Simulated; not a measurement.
# Cl4V2O8, LDA +U: a self-consistent calculation at fixed positions

Program: an electronic-structure code (development build), plane waves with its own PAW datasets. The cell is a known structure type with other elements put in, at an estimated volume. It was generated, and needn't be a real material.

## Input

Lengths are in Å, energies in eV and positions fractional. Keys for the starting density, mixing and convergence are left out.

```yaml
crystal:
  lattice:
    - [3.69732197, 3.69732197, 0.0]
    - [5.54598245, 1.84866048, -6.10004465]
    - [1.84866048, 5.54598245, -6.10004465]
  atoms:
    - { symbol: Cl, position: [0.212, 0.144, 0.144] }
    - { symbol: Cl, position: [0.712, 0.644, 0.644] }
    - { symbol: Cl, position: [0.288, 0.356, 0.356] }
    - { symbol: Cl, position: [0.788, 0.856, 0.856] }
    - { symbol: V, position: [0.0, 0.0, 0.0], spin: 2.0 }
    - { symbol: V, position: [0.5, 0.5, 0.5], spin: 2.0 }
    - { symbol: O, position: [0.25, 0.75, 0.25] }
    - { symbol: O, position: [0.75, 0.25, 0.75] }
    - { symbol: O, position: [0.25, 0.25, 0.75] }
    - { symbol: O, position: [0.75, 0.75, 0.25] }
    - { symbol: O, position: [0.314, 0.843, 0.843] }
    - { symbol: O, position: [0.814, 0.343, 0.343] }
    - { symbol: O, position: [0.186, 0.657, 0.657] }
    - { symbol: O, position: [0.686, 0.157, 0.157] }
kpoints:
  mp_grid: { grid: [5, 4, 4], shift: [0.5, 0.5, 0.5] }
magnetization:
  spin_polarized: true
scf:
  occupations: { method: fermi_dirac }
hamiltonian:
  pseudopotentials: { kind: paw }
  xc: lda
  hubbard:
    projectors: all-electron-ortho-atomic
    sites:
      - { species: V, l: d, u_eff: 6.28 }
      - { species: Cl, l: p, u_eff: 0.0 }
    v: [{ species: [V, Cl], l: [d, p], v: 0.65, r_cut: 3.78 }]
total_charge: 1
basis:
  ecutwfc: 420
```

## Result

- Free energy: -14315.4102 eV per cell, -1022.5293 eV per atom (its zero depends on the PAW datasets)
- Energy extrapolated to zero smearing: -14315.1998 eV per cell
- Valence electrons: 101
- k-points at the start of the run: 26
- Spin: collinear
- Total spin moment of the cell: about 3.3 μB

Electrons near each atom are the smooth valence density's integral over a sphere (radii in Å: Cl 1.28, V 1.40, O 0.95). The spheres may overlap, only waves up to 11 Å⁻¹ are summed, and the values aren't ionic charges. The spin moments are the program's own, from other spheres that don't overlap.

| Atom | Electrons | Spin moment, μB |
|---|---|---|
| Cl 1 | 5.74 | 0.24 |
| Cl 2 | 5.74 | 0.24 |
| Cl 3 | 5.74 | 0.24 |
| Cl 4 | 5.74 | 0.24 |
| V 5 | 13.83 | 0.61 |
| V 6 | 13.83 | 0.61 |
| O 7 | 5.61 | -0.18 |
| O 8 | 5.61 | -0.18 |
| O 9 | 5.61 | -0.18 |
| O 10 | 5.61 | -0.18 |
| O 11 | 5.32 | 0.28 |
| O 12 | 5.32 | 0.28 |
| O 13 | 5.32 | 0.28 |
| O 14 | 5.32 | 0.28 |

Long-wave Fourier components of the smooth valence density, as its integral over the cell times exp(-iG·r), in electrons:

| h k l | d, Å | Re | Im |
|---|---|---|---|
| 0 1 1 | 6.100 | 30.4 | 0.00 |
| 1 2 1 | 3.538 | 18.4 | 0.00 |
| 1 0 1 | 3.538 | 18.4 | 0.00 |
| 1 1 0 | 3.538 | 18.4 | 0.00 |
| 1 1 2 | 3.538 | 18.4 | 0.00 |
| 0 2 2 | 3.050 | 9.90 | 0.00 |
| 1 3 2 | 2.736 | 9.69 | 0.00 |
| 1 0 -1 | 2.736 | 9.69 | 0.00 |
| 1 2 3 | 2.736 | 9.69 | 0.00 |
| 1 -1 0 | 2.736 | 9.69 | 0.00 |
| 0 1 -1 | 2.614 | 24.7 | 0.00 |
| 2 2 2 | 2.614 | 24.7 | 0.00 |
| 0 0 2 | 2.403 | -8.77 | 0.00 |
| 0 2 0 | 2.403 | -8.77 | 0.00 |

This state isn't known to be the ground state.
